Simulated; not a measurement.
# Hf4Si4Pd4, PBE: a self-consistent calculation at fixed positions

Program: an electronic-structure code (development build), plane waves with its own PAW datasets. The cell is a slab in vacuum. It was generated, and needn't be a real material.

## Input

Lengths are in Å, energies in eV and positions fractional. Keys for the starting density, mixing and convergence are left out.

```yaml
crystal:
  lattice:
    - [3.997074, 0.0, 0.0]
    - [-0.006272, -6.845616, 0.0]
    - [0.0, 0.0, 18.799373]
  atoms:
    - { symbol: Hf, position: [0.325547, 0.08542, 0.182409] }
    - { symbol: Hf, position: [0.768006, 0.524113, 0.389369] }
    - { symbol: Hf, position: [0.244271, 0.539834, 0.250565] }
    - { symbol: Hf, position: [0.803968, 0.966717, 0.030448] }
    - { symbol: Si, position: [0.267782, 0.806762, 0.36457] }
    - { symbol: Si, position: [0.783135, 0.741245, 0.162304] }
    - { symbol: Si, position: [0.224469, 0.258924, 0.043908] }
    - { symbol: Si, position: [0.776069, 0.254524, 0.260663] }
    - { symbol: Pd, position: [0.282421, 0.156114, 0.33266] }
    - { symbol: Pd, position: [0.755657, 0.383506, 0.127914] }
    - { symbol: Pd, position: [0.278993, 0.631779, 0.069597] }
    - { symbol: Pd, position: [0.785296, 0.881689, 0.291703] }
kpoints:
  mp_grid: { grid: [5, 3, 1], shift: [0.0, 0.0, 0.0] }
magnetization:
  spin_polarized: false
scf:
  occupations: { method: fermi_dirac }
  lower_state_search: "off"
hamiltonian:
  pseudopotentials: { kind: paw }
  xc: pbe
basis:
  ecutwfc: 420
```

## Result

- Free energy: -93321.3132 eV per cell, -7776.7761 eV per atom (its zero depends on the PAW datasets)
- Energy extrapolated to zero smearing: -93321.1584 eV per cell
- Valence electrons: 192
- k-points at the start of the run: 8
- Spin: not polarised

Electrons near each atom are the smooth valence density's integral over a sphere (radii in Å: Hf 1.40, Si 1.40, Pd 1.40). The spheres may overlap, only waves up to 11 Å⁻¹ are summed, and the values aren't ionic charges.

| Atom | Electrons |
|---|---|
| Hf 1 | 23.83 |
| Hf 2 | 23.69 |
| Hf 3 | 23.84 |
| Hf 4 | 23.67 |
| Si 5 | 3.44 |
| Si 6 | 3.30 |
| Si 7 | 3.23 |
| Si 8 | 3.64 |
| Pd 9 | 17.38 |
| Pd 10 | 17.33 |
| Pd 11 | 17.14 |
| Pd 12 | 17.43 |

Long-wave Fourier components of the smooth valence density, as its integral over the cell times exp(-iG·r), in electrons:

| h k l | d, Å | Re | Im |
|---|---|---|---|
| 0 0 1 | 18.799 | 34.0 | -134 |
| 0 0 2 | 9.400 | -29.5 | -11.3 |
| 0 1 0 | 6.846 | -4.29 | 0.59 |
| 0 1 1 | 6.432 | 16.5 | 9.27 |
| 0 1 -1 | 6.432 | 26.3 | -7.10 |
| 0 0 3 | 6.266 | 30.9 | -18.8 |
| 0 1 2 | 5.534 | -2.45 | 0.21 |
| 0 1 -2 | 5.534 | 12.0 | 21.8 |
| 0 0 4 | 4.700 | -3.65 | -27.6 |
| 0 1 3 | 4.622 | 13.6 | 34.0 |
| 0 1 -3 | 4.622 | 9.00 | 2.44 |
| 1 0 0 | 3.997 | -0.51 | 0.61 |
| 1 0 1 | 3.910 | -12.6 | 1.34 |
| 1 0 -1 | 3.910 | 13.3 | -7.72 |

This state isn't known to be the ground state.
